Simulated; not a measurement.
# Gd2Ir4, PBE +U: a self-consistent calculation at fixed positions

Program: an electronic-structure code (development build), plane waves with its own PAW datasets. The cell matches entry 2310173 of the Crystallography Open Database, at 1.001 times its volume per atom.

## Input

Lengths are in Å, energies in eV and positions fractional. Keys for the starting density, mixing and convergence are left out.

```yaml
crystal:
  lattice:
    - [0.0, 3.77579947, 3.77579947]
    - [3.77579947, 0.0, 3.77579947]
    - [3.77579947, 3.77579947, 0.0]
  atoms:
    - { symbol: Gd, position: [0.0, 0.0, 0.0] }
    - { symbol: Gd, position: [0.25, 0.25, 0.25] }
    - { symbol: Ir, position: [0.625, 0.625, 0.625] }
    - { symbol: Ir, position: [0.125, 0.625, 0.625] }
    - { symbol: Ir, position: [0.625, 0.625, 0.125] }
    - { symbol: Ir, position: [0.625, 0.125, 0.625] }
kpoints:
  mp_grid: { grid: [4, 4, 4], shift: [0.0, 0.0, 0.0] }
magnetization:
  spin_polarized: true
scf:
  occupations: { method: fermi_dirac }
hamiltonian:
  pseudopotentials: { kind: paw }
  xc: pbe
  hubbard:
    projectors: all-electron-ortho-atomic
    sites: [{ species: Gd, l: f, u_eff: 2.79 }]
basis:
  ecutwfc: 420
```

## Result

- Free energy: -66410.0489 eV per cell, -11068.3415 eV per atom (its zero depends on the PAW datasets)
- Energy extrapolated to zero smearing: -66409.9825 eV per cell
- Valence electrons: 104
- k-points at the start of the run: 36 (the crystal's symmetry wasn't imposed)
- Spin: collinear
- Total spin moment of the cell: about -14.0 μB

Electrons near each atom are the smooth valence density's integral over a sphere (radii in Å: Gd 1.40, Ir 1.40). The spheres may overlap, only waves up to 11 Å⁻¹ are summed, and the values aren't ionic charges. The spin moments are the program's own, from other spheres that don't overlap.

| Atom | Electrons | Spin moment, μB |
|---|---|---|
| Gd 1 | 15.82 | -7.06 |
| Gd 2 | 15.82 | -7.06 |
| Ir 3 | 16.15 | 0.10 |
| Ir 4 | 16.15 | 0.10 |
| Ir 5 | 16.15 | 0.10 |
| Ir 6 | 16.15 | 0.10 |

Long-wave Fourier components of the smooth valence density, as its integral over the cell times exp(-iG·r), in electrons:

| h k l | d, Å | Re | Im |
|---|---|---|---|
| 0 1 0 | 4.360 | -5.03 | 5.03 |
| 1 0 0 | 4.360 | -5.03 | 5.03 |
| 0 0 1 | 4.360 | -5.03 | 5.03 |
| 1 1 1 | 4.360 | -5.03 | -5.03 |
| 0 1 -1 | 2.670 | 18.4 | 0.00 |
| 1 0 -1 | 2.670 | 18.4 | 0.00 |
| 1 2 1 | 2.670 | 18.4 | 0.00 |
| 1 -1 0 | 2.670 | 18.4 | 0.00 |
| 2 1 1 | 2.670 | 18.4 | 0.00 |
| 1 1 2 | 2.670 | 18.4 | 0.00 |
| 0 2 1 | 2.277 | 17.8 | 17.8 |
| 1 2 0 | 2.277 | 17.8 | 17.8 |
| 1 -1 1 | 2.277 | 17.8 | -17.8 |
| 1 -1 -1 | 2.277 | 17.8 | 17.8 |

This state isn't known to be the ground state.
